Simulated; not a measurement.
# Mg7F16, r2SCAN: a self-consistent calculation at fixed positions

Program: an electronic-structure code (development build), plane waves with its own PAW datasets. The cell is a crystal's, with a point defect. It was generated, and needn't be a real material.

## Input

Lengths are in Å, energies in eV and positions fractional. Keys for the starting density, mixing and convergence are left out.

```yaml
crystal:
  lattice:
    - [4.57495485, 4.57495485, 0.0]
    - [-4.57495485, 4.57495485, 0.0]
    - [0.0, 0.0, 6.0389404]
  atoms:
    - { symbol: Mg, position: [0.0, 0.0, 0.5] }
    - { symbol: Mg, position: [0.5, 0.5, 0.0] }
    - { symbol: Mg, position: [0.5, 0.5, 0.5] }
    - { symbol: Mg, position: [0.5, 0.0, 0.25] }
    - { symbol: Mg, position: [0.5, 0.0, 0.75] }
    - { symbol: Mg, position: [0.0, 0.5, 0.25] }
    - { symbol: Mg, position: [0.0, 0.5, 0.75] }
    - { symbol: F, position: [0.29813554, 0.0, 0.0], spin: 0.3333 }
    - { symbol: F, position: [0.304, 0.0, 0.5] }
    - { symbol: F, position: [0.804, 0.5, 0.0] }
    - { symbol: F, position: [0.804, 0.5, 0.5] }
    - { symbol: F, position: [0.70186446, 0.0, 0.0], spin: 0.3333 }
    - { symbol: F, position: [0.696, 0.0, 0.5] }
    - { symbol: F, position: [0.196, 0.5, 0.0] }
    - { symbol: F, position: [0.196, 0.5, 0.5] }
    - { symbol: F, position: [0.5, 0.696, 0.25] }
    - { symbol: F, position: [0.5, 0.696, 0.75] }
    - { symbol: F, position: [0.0, 0.192228138, 0.245188952], spin: 0.3333 }
    - { symbol: F, position: [0.0, 0.192228138, 0.754811048], spin: 0.3333 }
    - { symbol: F, position: [0.5, 0.304, 0.25] }
    - { symbol: F, position: [0.5, 0.304, 0.75] }
    - { symbol: F, position: [0.0, 0.807771862, 0.245188952], spin: 0.3333 }
    - { symbol: F, position: [0.0, 0.807771862, 0.754811048], spin: 0.3333 }
kpoints:
  mp_grid: { grid: [3, 3, 3], shift: [0.0, 0.0, 0.5] }
magnetization:
  spin_polarized: true
scf:
  occupations: { method: fermi_dirac }
hamiltonian:
  pseudopotentials: { kind: paw }
  xc: r2scan
basis:
  ecutwfc: 500
```

## Result

- Free energy: -26472.0721 eV per cell, -1150.9597 eV per atom (its zero depends on the PAW datasets)
- Energy extrapolated to zero smearing: -26471.9252 eV per cell
- Valence electrons: 182
- k-points at the start of the run: 8
- Spin: collinear
- Total spin moment of the cell: about 2.0 μB

Electrons near each atom are the smooth valence density's integral over a sphere (radii in Å: Mg 1.40, F 0.96). The spheres may overlap, only waves up to 11 Å⁻¹ are summed, and the values aren't ionic charges. The spin moments are the program's own, from other spheres that don't overlap.

| Atom | Electrons | Spin moment, μB |
|---|---|---|
| Mg 1 | 9.96 | 0.00 |
| Mg 2 | 10.03 | 0.00 |
| Mg 3 | 10.02 | 0.00 |
| Mg 4 | 9.96 | 0.00 |
| Mg 5 | 9.96 | 0.00 |
| Mg 6 | 9.96 | 0.00 |
| Mg 7 | 9.96 | 0.00 |
| F 8 | 6.63 | 0.31 |
| F 9 | 6.80 | 0.03 |
| F 10 | 6.80 | 0.03 |
| F 11 | 6.81 | 0.02 |
| F 12 | 6.63 | 0.31 |
| F 13 | 6.80 | 0.03 |
| F 14 | 6.80 | 0.03 |
| F 15 | 6.81 | 0.02 |
| F 16 | 6.82 | 0.01 |
| F 17 | 6.82 | 0.01 |
| F 18 | 6.65 | 0.28 |
| F 19 | 6.65 | 0.28 |
| F 20 | 6.82 | 0.01 |
| F 21 | 6.82 | 0.01 |
| F 22 | 6.65 | 0.28 |
| F 23 | 6.65 | 0.28 |

Long-wave Fourier components of the smooth valence density, as its integral over the cell times exp(-iG·r), in electrons:

| h k l | d, Å | Re | Im |
|---|---|---|---|
| 0 1 0 | 6.470 | -8.33 | 0.00 |
| 1 0 0 | 6.470 | -8.41 | 0.00 |
| 0 0 1 | 6.039 | -7.91 | 0.00 |
| 1 1 0 | 4.575 | -7.14 | 0.00 |
| 1 -1 0 | 4.575 | -7.14 | 0.00 |
| 0 1 1 | 4.415 | -7.90 | 0.00 |
| 0 1 -1 | 4.415 | -7.90 | 0.00 |
| 1 0 1 | 4.415 | -6.79 | 0.00 |
| 1 0 -1 | 4.415 | -6.79 | 0.00 |
| 1 1 1 | 3.647 | -6.87 | 0.00 |
| 1 1 -1 | 3.647 | -6.87 | 0.00 |
| 1 -1 1 | 3.647 | -6.87 | 0.00 |
| 1 -1 -1 | 3.647 | -6.87 | 0.00 |
| 0 2 0 | 3.235 | 61.8 | 0.00 |

This state isn't known to be the ground state.
